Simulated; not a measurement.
# FCl6, PBE: a self-consistent calculation at fixed positions

Program: an electronic-structure code (development build), plane waves with its own PAW datasets. The cell is a known structure type with other elements put in, then strained and with its atoms displaced. It was generated, and needn't be a real material.

## Input

Lengths are in Å, energies in eV and positions fractional. Keys for the starting density, mixing and convergence are left out.

```yaml
crystal:
  lattice:
    - [3.146286, 5.261765, -0.098457]
    - [-2.809699, 5.067437, -0.117303]
    - [-2.904684, 1.510601, 5.419451]
  atoms:
    - { symbol: F, position: [0.003523, 0.002585, 0.008704] }
    - { symbol: Cl, position: [0.386621, 0.833365, 0.261724] }
    - { symbol: Cl, position: [0.802419, 0.152121, 0.210124] }
    - { symbol: Cl, position: [0.069972, 0.576394, 0.224706] }
    - { symbol: Cl, position: [0.604126, 0.179619, 0.778906] }
    - { symbol: Cl, position: [0.228326, 0.855117, 0.757799] }
    - { symbol: Cl, position: [0.920841, 0.459695, 0.756167] }
kpoints:
  mp_grid: { grid: [4, 4, 4], shift: [0.5, 0.5, 0.0] }
magnetization:
  spin_polarized: false
scf:
  occupations: { method: fermi_dirac }
  lower_state_search: "off"
hamiltonian:
  pseudopotentials: { kind: paw }
  xc: pbe
basis:
  ecutwfc: 420
```

## Result

- Free energy: -7275.7575 eV per cell, -1039.3939 eV per atom (its zero depends on the PAW datasets)
- Energy extrapolated to zero smearing: -7275.5640 eV per cell
- Valence electrons: 49
- k-points at the start of the run: 32
- Spin: not polarised

Electrons near each atom are the smooth valence density's integral over a sphere (radii in Å: F 0.96, Cl 1.28). The spheres may overlap, only waves up to 11 Å⁻¹ are summed, and the values aren't ionic charges.

| Atom | Electrons |
|---|---|
| F 1 | 6.54 |
| Cl 2 | 5.89 |
| Cl 3 | 5.95 |
| Cl 4 | 5.92 |
| Cl 5 | 5.89 |
| Cl 6 | 5.89 |
| Cl 7 | 5.89 |

Long-wave Fourier components of the smooth valence density, as its integral over the cell times exp(-iG·r), in electrons:

| h k l | d, Å | Re | Im |
|---|---|---|---|
| 0 0 1 | 5.461 | 9.70 | -0.10 |
| 1 0 0 | 5.024 | 9.87 | -0.41 |
| 1 1 0 | 4.976 | 10.9 | -0.87 |
| 0 1 1 | 4.755 | 10.9 | -2.74 |
| 1 0 -1 | 4.481 | 8.10 | 2.74 |
| 0 1 0 | 4.328 | 7.23 | 0.70 |
| 1 1 1 | 4.281 | 8.16 | 0.55 |
| 1 1 -1 | 3.274 | 4.85 | 2.19 |
| 1 0 1 | 3.220 | 4.97 | -0.08 |
| 0 1 2 | 3.129 | 3.96 | -0.87 |
| 2 1 0 | 3.063 | -3.13 | -0.11 |
| 1 -1 -1 | 2.973 | -4.68 | 0.58 |
| 1 2 1 | 2.894 | -4.42 | 0.64 |
| 1 0 -2 | 2.805 | 2.09 | 3.19 |

This state isn't known to be the ground state.
